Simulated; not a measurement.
# Ba2Cd2Sb2F2, a composed functional: a self-consistent calculation at fixed positions

Program: an electronic-structure code (development build), plane waves with its own PAW datasets. The cell matches entry 7026685 of the Crystallography Open Database, at 1.048 times its volume per atom.

## Input

Lengths are in Å, energies in eV and positions fractional. Keys for the starting density, mixing and convergence are left out.

```yaml
crystal:
  lattice:
    - [4.651928, 0.0, 0.0]
    - [0.0, 4.651928, 0.0]
    - [0.0, 0.0, 9.894694]
  atoms:
    - { symbol: Ba, position: [0.25, 0.25, 0.35865] }
    - { symbol: Ba, position: [0.75, 0.75, 0.64135] }
    - { symbol: Cd, position: [0.25, 0.75, 0.0] }
    - { symbol: Cd, position: [0.75, 0.25, 0.0] }
    - { symbol: Sb, position: [0.25, 0.25, 0.81486] }
    - { symbol: Sb, position: [0.75, 0.75, 0.18514] }
    - { symbol: F, position: [0.25, 0.75, 0.5] }
    - { symbol: F, position: [0.75, 0.25, 0.5] }
kpoints:
  mp_grid: { grid: [4, 4, 2], shift: [0.5, 0.5, 0.5] }
magnetization:
  spin_polarized: false
scf:
  occupations: { method: fermi_dirac, width: 0.0307 }
  lower_state_search: "off"
hamiltonian:
  pseudopotentials: { kind: paw }
  xc:
    exchange: { pbe: { weight: 1.0, kappa: 1.289, mu: 0.1676 } }
    correlation: lyp
basis:
  ecutwfc: 420
```

## Result

- Free energy: -42717.2012 eV per cell, -5339.6502 eV per atom (its zero depends on the PAW datasets)
- Energy extrapolated to zero smearing: -42717.2012 eV per cell
- Valence electrons: 104
- k-points at the start of the run: 3
- Spin: not polarised

Electrons near each atom are the smooth valence density's integral over a sphere (radii in Å: Ba 1.40, Cd 1.40, Sb 1.40, F 0.96). The spheres may overlap, only waves up to 11 Å⁻¹ are summed, and the values aren't ionic charges.

| Atom | Electrons |
|---|---|
| Ba 1 | 7.33 |
| Ba 2 | 7.33 |
| Cd 3 | 18.72 |
| Cd 4 | 18.72 |
| Sb 5 | 13.19 |
| Sb 6 | 13.19 |
| F 7 | 6.69 |
| F 8 | 6.69 |

Long-wave Fourier components of the smooth valence density, as its integral over the cell times exp(-iG·r), in electrons:

| h k l | d, Å | Re | Im |
|---|---|---|---|
| 0 0 1 | 9.895 | 24.7 | 0.00 |
| 0 0 2 | 4.947 | 27.7 | 0.00 |
| 0 1 1 | 4.210 | 12.2 | 0.00 |
| 0 1 -1 | 4.210 | -12.2 | 0.00 |
| 1 0 1 | 4.210 | 12.2 | 0.00 |
| 1 0 -1 | 4.210 | -12.2 | 0.00 |
| 0 1 2 | 3.389 | 22.5 | 0.00 |
| 0 1 -2 | 3.389 | -22.5 | 0.00 |
| 1 0 2 | 3.389 | 22.5 | 0.00 |
| 1 0 -2 | 3.389 | -22.5 | 0.00 |
| 0 0 3 | 3.298 | 6.05 | 0.00 |
| 1 1 0 | 3.289 | 13.0 | 0.00 |
| 1 -1 0 | 3.289 | -13.0 | 0.00 |
| 1 1 1 | 3.121 | 13.7 | 0.00 |

This state isn't known to be the ground state.
